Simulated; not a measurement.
# In5HRb, PBE: a self-consistent calculation at fixed positions

Program: an electronic-structure code (development build), plane waves with its own PAW datasets. The cell is a known structure type with other elements put in, at an estimated volume. It was generated, and needn't be a real material.

## Input

Lengths are in Å, energies in eV and positions fractional. Keys for the starting density, mixing and convergence are left out.

```yaml
crystal:
  lattice:
    - [4.70563, 0.0, 0.0]
    - [0.0, 4.70563, 0.0]
    - [0.0, 0.0, 7.539947]
  atoms:
    - { symbol: In, position: [0.5, 0.5, 0.0] }
    - { symbol: H, position: [0.0, 0.0, 0.5] }
    - { symbol: In, position: [0.5, 0.0, 0.29974] }
    - { symbol: In, position: [0.0, 0.5, 0.29974] }
    - { symbol: In, position: [0.5, 0.0, 0.70026] }
    - { symbol: In, position: [0.0, 0.5, 0.70026] }
    - { symbol: Rb, position: [0.0, 0.0, 0.0] }
kpoints:
  mp_grid: { grid: [4, 4, 3], shift: [0.5, 0.5, 0.0] }
magnetization:
  spin_polarized: false
scf:
  occupations: { method: fermi_dirac, width: 0.0115 }
  lower_state_search: "off"
hamiltonian:
  pseudopotentials: { kind: paw }
  xc: pbe
basis:
  ecutwfc: 420
```

## Result

- Free energy: -31269.8557 eV per cell, -4467.1222 eV per atom (its zero depends on the PAW datasets)
- Energy extrapolated to zero smearing: -31269.8535 eV per cell
- Valence electrons: 75
- k-points at the start of the run: 6
- Spin: not polarised

Electrons near each atom are the smooth valence density's integral over a sphere (radii in Å: In 1.40, H 0.66, Rb 1.40). The spheres may overlap, only waves up to 11 Å⁻¹ are summed, and the values aren't ionic charges.

| Atom | Electrons |
|---|---|
| In 1 | 11.46 |
| H 2 | 0.50 |
| In 3 | 11.39 |
| In 4 | 11.39 |
| In 5 | 11.39 |
| In 6 | 11.39 |
| Rb 7 | 7.64 |

Long-wave Fourier components of the smooth valence density, as its integral over the cell times exp(-iG·r), in electrons:

| h k l | d, Å | Re | Im |
|---|---|---|---|
| 0 0 1 | 7.540 | 4.12 | 0.00 |
| 0 1 0 | 4.706 | -2.98 | 0.00 |
| 1 0 0 | 4.706 | -2.98 | 0.00 |
| 0 1 1 | 3.992 | -4.56 | 0.00 |
| 0 1 -1 | 3.992 | -4.56 | 0.00 |
| 1 0 1 | 3.992 | -4.56 | 0.00 |
| 1 0 -1 | 3.992 | -4.56 | 0.00 |
| 0 0 2 | 3.770 | -13.9 | 0.00 |
| 1 1 0 | 3.327 | -19.2 | 0.00 |
| 1 -1 0 | 3.327 | -19.2 | 0.00 |
| 1 1 1 | 3.044 | 20.5 | 0.00 |
| 1 1 -1 | 3.044 | 20.5 | 0.00 |
| 1 -1 1 | 3.044 | 20.5 | 0.00 |
| 1 -1 -1 | 3.044 | 20.5 | 0.00 |

This state isn't known to be the ground state.
